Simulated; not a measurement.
# Zr2Mo4, PBE: a self-consistent calculation at fixed positions

Program: an electronic-structure code (development build), plane waves with its own PAW datasets. The cell matches entry 1522745 of the Crystallography Open Database, at 1.018 times its volume per atom.

## Input

Lengths are in Å, energies in eV and positions fractional. Keys for the starting density, mixing and convergence are left out.

```yaml
crystal:
  lattice:
    - [0.0, 3.817052, 3.817052]
    - [3.817052, 0.0, 3.817052]
    - [3.817052, 3.817052, 0.0]
  atoms:
    - { symbol: Zr, position: [0.0, 0.0, 0.0] }
    - { symbol: Zr, position: [0.25, 0.25, 0.25] }
    - { symbol: Mo, position: [0.625, 0.625, 0.625] }
    - { symbol: Mo, position: [0.125, 0.625, 0.625] }
    - { symbol: Mo, position: [0.625, 0.625, 0.125] }
    - { symbol: Mo, position: [0.625, 0.125, 0.625] }
kpoints:
  mp_grid: { grid: [4, 4, 4], shift: [0.0, 0.0, 0.0] }
magnetization:
  spin_polarized: false
scf:
  occupations: { method: fermi_dirac }
  lower_state_search: "off"
hamiltonian:
  pseudopotentials: { kind: paw }
  xc: pbe
basis:
  ecutwfc: 420
```

## Result

- Free energy: -28192.7075 eV per cell, -4698.7846 eV per atom (its zero depends on the PAW datasets)
- Energy extrapolated to zero smearing: -28192.6674 eV per cell
- Valence electrons: 80
- k-points at the start of the run: 8
- Spin: not polarised

Electrons near each atom are the smooth valence density's integral over a sphere (radii in Å: Zr 1.40, Mo 1.40). The spheres may overlap, only waves up to 11 Å⁻¹ are summed, and the values aren't ionic charges.

| Atom | Electrons |
|---|---|
| Zr 1 | 9.96 |
| Zr 2 | 9.96 |
| Mo 3 | 12.81 |
| Mo 4 | 12.81 |
| Mo 5 | 12.81 |
| Mo 6 | 12.81 |

Long-wave Fourier components of the smooth valence density, as its integral over the cell times exp(-iG·r), in electrons:

| h k l | d, Å | Re | Im |
|---|---|---|---|
| 0 0 1 | 4.408 | -6.39 | 6.39 |
| 0 1 0 | 4.408 | -6.39 | 6.39 |
| 1 0 0 | 4.408 | -6.39 | 6.39 |
| 1 1 1 | 4.408 | -6.39 | -6.39 |
| 0 1 -1 | 2.699 | 10.3 | 0.00 |
| 1 0 -1 | 2.699 | 10.3 | 0.00 |
| 1 1 2 | 2.699 | 10.3 | 0.00 |
| 1 2 1 | 2.699 | 10.3 | 0.00 |
| 1 -1 0 | 2.699 | 10.3 | 0.00 |
| 2 1 1 | 2.699 | 10.3 | 0.00 |
| 0 1 2 | 2.302 | 11.8 | 11.8 |
| 0 2 1 | 2.302 | 11.8 | 11.8 |
| 1 0 2 | 2.302 | 11.8 | 11.8 |
| 1 1 -1 | 2.302 | 11.8 | -11.8 |

This state isn't known to be the ground state.
